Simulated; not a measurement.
# MnS2Na, PBE0: a self-consistent calculation at fixed positions

Program: an electronic-structure code (development build), plane waves with its own PAW datasets. The cell is a known structure type with other elements put in, at an estimated volume. It was generated, and needn't be a real material.

## Input

Lengths are in Å, energies in eV and positions fractional. Keys for the starting density, mixing and convergence are left out.

```yaml
crystal:
  lattice:
    - [1.696055, 2.937652, 0.0]
    - [-1.696055, 2.937652, 0.0]
    - [0.0, -1.958431, 7.103224]
  atoms:
    - { symbol: Mn, position: [0.0, 0.0, 0.0], spin: 4.5 }
    - { symbol: S, position: [0.61, 0.61, 0.83], spin: 0.0 }
    - { symbol: Na, position: [0.83, 0.83, 0.49], spin: 0.0 }
    - { symbol: S, position: [0.4, 0.4, 0.2], spin: 0.0 }
kpoints:
  mp_grid: { grid: [6, 6, 3], shift: [0, 0, 0] }
magnetization:
  spin_polarized: true
scf:
  occupations: { method: fermi_dirac }
hamiltonian:
  pseudopotentials: { kind: paw }
  xc: pbe0
basis:
  ecutwfc: 420
```

## Result

- Free energy: -7193.1374 eV per cell, -1798.2843 eV per atom (its zero depends on the PAW datasets)
- Energy extrapolated to zero smearing: -7193.1374 eV per cell
- Valence electrons: 36
- k-points at the start of the run: 34
- Spin: collinear
- Total spin moment of the cell: about 2.0 μB

Electrons near each atom are the smooth valence density's integral over a sphere (radii in Å: Mn 1.40, S 1.32, Na 1.40). The spheres may overlap, only waves up to 11 Å⁻¹ are summed, and the values aren't ionic charges. The spin moments are the program's own, from other spheres that don't overlap.

| Atom | Electrons | Spin moment, μB |
|---|---|---|
| Mn 1 | 14.72 | 2.03 |
| S 2 | 5.53 | -0.08 |
| Na 3 | 8.25 | 0.00 |
| S 4 | 5.44 | -0.07 |

Long-wave Fourier components of the smooth valence density, as its integral over the cell times exp(-iG·r), in electrons:

| h k l | d, Å | Re | Im |
|---|---|---|---|
| 0 0 1 | 7.103 | 9.74 | -0.94 |
| 0 0 2 | 3.552 | 13.6 | 1.78 |
| 1 0 0 | 2.910 | 9.34 | 5.93 |
| 1 1 -1 | 2.910 | 9.34 | -5.93 |
| 0 1 0 | 2.910 | 9.34 | 5.93 |
| 1 0 -1 | 2.832 | 7.78 | -5.44 |
| 1 1 0 | 2.832 | 7.79 | 5.44 |
| 0 1 -1 | 2.832 | 7.78 | -5.44 |
| 1 0 1 | 2.572 | 3.36 | -5.21 |
| 0 1 1 | 2.572 | 3.36 | -5.21 |
| 1 1 -2 | 2.572 | 3.36 | 5.21 |
| 1 0 -2 | 2.419 | 15.5 | 5.38 |
| 1 1 1 | 2.419 | 15.5 | -5.38 |
| 0 1 -2 | 2.419 | 15.5 | 5.38 |

This state isn't known to be the ground state.
